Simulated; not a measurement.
# Br8Ho4, PBE: a self-consistent calculation at fixed positions

Program: an electronic-structure code (development build), plane waves with its own PAW datasets. The cell is a known structure type with other elements put in, at an estimated volume. It was generated, and needn't be a real material.

## Input

Lengths are in Å, energies in eV and positions fractional. Keys for the starting density, mixing and convergence are left out.

```yaml
crystal:
  lattice:
    - [9.250334, 0.0, 0.0]
    - [0.0, 7.764572, 0.0]
    - [0.0, 0.0, 4.627734]
  atoms:
    - { symbol: Br, position: [0.832, 0.0245, 0.25] }
    - { symbol: Br, position: [0.168, 0.9755, 0.75] }
    - { symbol: Br, position: [0.332, 0.4755, 0.75] }
    - { symbol: Br, position: [0.668, 0.5245, 0.25] }
    - { symbol: Br, position: [0.4288, 0.1439, 0.25] }
    - { symbol: Br, position: [0.5712, 0.8561, 0.75] }
    - { symbol: Br, position: [0.9288, 0.3561, 0.75] }
    - { symbol: Br, position: [0.0712, 0.6439, 0.25] }
    - { symbol: Ho, position: [0.11607, 0.24978, 0.25] }
    - { symbol: Ho, position: [0.88393, 0.75022, 0.75] }
    - { symbol: Ho, position: [0.61607, 0.25022, 0.75] }
    - { symbol: Ho, position: [0.38393, 0.74978, 0.25] }
kpoints:
  mp_grid: { grid: [2, 3, 4], shift: [0.0, 0.5, 0.5] }
magnetization:
  spin_polarized: false
scf:
  occupations: { method: fermi_dirac }
  lower_state_search: "off"
hamiltonian:
  pseudopotentials: { kind: paw }
  xc: pbe
basis:
  ecutwfc: 420
```

## Result

- Free energy: -67555.9595 eV per cell, -5629.6633 eV per atom (its zero depends on the PAW datasets)
- Energy extrapolated to zero smearing: -67554.5228 eV per cell
- Valence electrons: 140
- k-points at the start of the run: 8
- Spin: not polarised

Electrons near each atom are the smooth valence density's integral over a sphere (radii in Å: Br 1.40, Ho 1.40). The spheres may overlap, only waves up to 11 Å⁻¹ are summed, and the values aren't ionic charges.

| Atom | Electrons |
|---|---|
| Br 1 | 6.11 |
| Br 2 | 6.11 |
| Br 3 | 6.11 |
| Br 4 | 6.11 |
| Br 5 | 6.17 |
| Br 6 | 6.17 |
| Br 7 | 6.17 |
| Br 8 | 6.17 |
| Ho 9 | 18.89 |
| Ho 10 | 18.89 |
| Ho 11 | 18.89 |
| Ho 12 | 18.89 |

Long-wave Fourier components of the smooth valence density, as its integral over the cell times exp(-iG·r), in electrons:

| h k l | d, Å | Re | Im |
|---|---|---|---|
| 1 1 0 | 5.947 | -1.50 | 0.00 |
| 1 -1 0 | 5.947 | -1.50 | 0.00 |
| 2 0 0 | 4.625 | 9.86 | 0.00 |
| 1 0 1 | 4.139 | -35.3 | 0.00 |
| 1 0 -1 | 4.139 | 35.3 | 0.00 |
| 2 1 0 | 3.974 | -50.4 | 0.00 |
| 2 -1 0 | 3.974 | 50.4 | 0.00 |
| 0 2 0 | 3.882 | -51.0 | 0.00 |
| 1 1 1 | 3.652 | -35.8 | 0.00 |
| 1 1 -1 | 3.652 | 35.8 | 0.00 |
| 1 -1 1 | 3.652 | 35.8 | 0.00 |
| 1 -1 -1 | 3.652 | -35.8 | 0.00 |
| 1 2 0 | 3.580 | -2.60 | 0.00 |
| 1 -2 0 | 3.580 | 2.60 | 0.00 |

This state isn't known to be the ground state.
